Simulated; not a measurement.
# SnCl6K2, r2SCAN: a self-consistent calculation at fixed positions

Program: an electronic-structure code (development build), plane waves with its own PAW datasets. The cell is a crystal's, with a point defect. It was generated, and needn't be a real material. It carries a charge of +2 e.

## Input

Lengths are in Å, energies in eV and positions fractional. Keys for the starting density, mixing and convergence are left out.

```yaml
crystal:
  lattice:
    - [-0.058707, 4.928724, 4.930957]
    - [4.788596, -0.045252, 4.917503]
    - [4.795859, 4.922531, -0.052514]
  atoms:
    - { symbol: Sn, position: [0.998651, 0.008162, 0.03721] }
    - { symbol: Cl, position: [0.262594, 0.238136, 0.21378] }
    - { symbol: K, position: [0.791637, 0.759886, 0.720082] }
    - { symbol: Cl, position: [0.756512, 0.222134, 0.259112] }
    - { symbol: Cl, position: [0.245935, 0.755111, 0.254327] }
    - { symbol: Cl, position: [0.231228, 0.777233, 0.7894] }
    - { symbol: Cl, position: [0.749246, 0.205816, 0.76502] }
    - { symbol: Cl, position: [0.266894, 0.244126, 0.783836] }
    - { symbol: K, position: [0.700884, 0.766909, 0.259691] }
kpoints:
  mp_grid: { grid: [3, 3, 3], shift: [0.5, 0.0, 0.5] }
magnetization:
  spin_polarized: false
scf:
  occupations: { method: cold, width: 0.1876 }
  lower_state_search: "off"
hamiltonian:
  pseudopotentials: { kind: paw }
  xc: r2scan
total_charge: 2
basis:
  ecutwfc: 500
```

## Result

- Free energy: -15640.4428 eV per cell, -1737.8270 eV per atom (its zero depends on the PAW datasets)
- Energy extrapolated to zero smearing: -15640.4326 eV per cell
- Valence electrons: 72
- k-points at the start of the run: 14
- Spin: not polarised

Electrons near each atom are the smooth valence density's integral over a sphere (radii in Å: Sn 1.40, Cl 1.28, K 1.40). The spheres may overlap, only waves up to 11 Å⁻¹ are summed, and the values aren't ionic charges.

| Atom | Electrons |
|---|---|
| Sn 1 | 12.50 |
| Cl 2 | 5.80 |
| K 3 | 7.78 |
| Cl 4 | 6.32 |
| Cl 5 | 6.19 |
| Cl 6 | 6.15 |
| Cl 7 | 6.05 |
| Cl 8 | 6.01 |
| K 9 | 7.81 |

Long-wave Fourier components of the smooth valence density, as the integral over the cell of the density times exp(-iG·r), in electrons:

| h k l | d, Å | Re | Im |
|---|---|---|---|
| 1 0 0 | 5.696 | 11.1 | 2.47 |
| 0 0 1 | 5.685 | 13.3 | -2.82 |
| 0 1 0 | 5.673 | 17.1 | 2.54 |
| 1 1 1 | 5.604 | 7.01 | -3.43 |
| 1 1 0 | 4.950 | 8.34 | 2.72 |
| 1 0 1 | 4.948 | 9.84 | -3.41 |
| 0 1 1 | 4.821 | 10.6 | -5.29 |
| 0 1 -1 | 3.514 | 8.93 | -1.37 |
| 2 1 1 | 3.486 | 8.82 | -6.29 |
| 1 0 -1 | 3.477 | 8.52 | -4.95 |
| 1 -1 0 | 3.471 | 11.3 | 1.12 |
| 1 1 2 | 3.435 | 10.4 | -1.84 |
| 1 2 1 | 3.430 | 8.29 | 0.31 |
| 1 1 -1 | 2.992 | 11.7 | 1.50 |

This state isn't known to be the ground state.
